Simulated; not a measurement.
# V5Ru5, r2SCAN: a self-consistent calculation at fixed positions

Program: an electronic-structure code (development build), plane waves with its own PAW datasets. The cell is a slab in vacuum. It was generated, and needn't be a real material.

## Input

Lengths are in Å, energies in eV and positions fractional. Keys for the starting density, mixing and convergence are left out.

```yaml
crystal:
  lattice:
    - [2.922105, 0.0, 0.0]
    - [0.054413, 2.955566, 0.0]
    - [0.0, 0.0, 22.493385]
  atoms:
    - { symbol: V, position: [0.457578, 0.486513, 0.093023] }
    - { symbol: V, position: [0.465968, 0.460515, 0.226472] }
    - { symbol: V, position: [0.456426, 0.37445, 0.361565] }
    - { symbol: V, position: [0.436782, 0.397135, 0.492122] }
    - { symbol: V, position: [0.416276, 0.37696, 0.62293] }
    - { symbol: Ru, position: [0.998925, 0.969035, 0.029388] }
    - { symbol: Ru, position: [0.9839, 0.005152, 0.165688] }
    - { symbol: Ru, position: [0.924892, 0.947406, 0.298325] }
    - { symbol: Ru, position: [0.90132, 0.911923, 0.435174] }
    - { symbol: Ru, position: [0.933154, 0.878215, 0.557698] }
kpoints:
  mp_grid: { grid: [6, 6, 1], shift: [0.0, 0.5, 0.0] }
magnetization:
  spin_polarized: false
scf:
  occupations: { method: fermi_dirac }
  lower_state_search: "off"
hamiltonian:
  pseudopotentials: { kind: paw }
  xc: r2scan
basis:
  ecutwfc: 500
```

## Result

- Free energy: -44037.9717 eV per cell, -4403.7972 eV per atom (its zero depends on the PAW datasets)
- Energy extrapolated to zero smearing: -44037.7539 eV per cell
- Valence electrons: 145
- k-points at the start of the run: 18
- Spin: not polarised

Electrons near each atom are the smooth valence density's integral over a sphere (radii in Å: V 1.40, Ru 1.40). The spheres may overlap, only waves up to 11 Å⁻¹ are summed, and the values aren't ionic charges.

| Atom | Electrons |
|---|---|
| V 1 | 12.61 |
| V 2 | 12.75 |
| V 3 | 12.71 |
| V 4 | 13.01 |
| V 5 | 12.19 |
| Ru 6 | 15.14 |
| Ru 7 | 15.55 |
| Ru 8 | 15.53 |
| Ru 9 | 15.66 |
| Ru 10 | 15.57 |

Long-wave Fourier components of the smooth valence density, as its integral over the cell times exp(-iG·r), in electrons:

| h k l | d, Å | Re | Im |
|---|---|---|---|
| 0 0 1 | 22.493 | -28.3 | -53.7 |
| 0 0 2 | 11.247 | 19.9 | -23.3 |
| 0 0 3 | 7.498 | -3.18 | 0.19 |
| 0 0 4 | 5.623 | -0.66 | -14.4 |
| 0 0 5 | 4.499 | 8.01 | -8.34 |
| 0 0 6 | 3.749 | 1.98 | -0.93 |
| 0 0 7 | 3.213 | 0.16 | -17.9 |
| 0 1 0 | 2.956 | 8.43 | -3.02 |
| 0 1 1 | 2.930 | 3.23 | -4.23 |
| 0 1 -1 | 2.930 | 4.36 | 8.01 |
| 1 0 0 | 2.922 | 5.15 | 1.35 |
| 1 0 1 | 2.897 | 9.93 | -7.92 |
| 1 0 -1 | 2.897 | 2.39 | 0.06 |
| 0 1 2 | 2.858 | 4.48 | 9.02 |

This state isn't known to be the ground state.
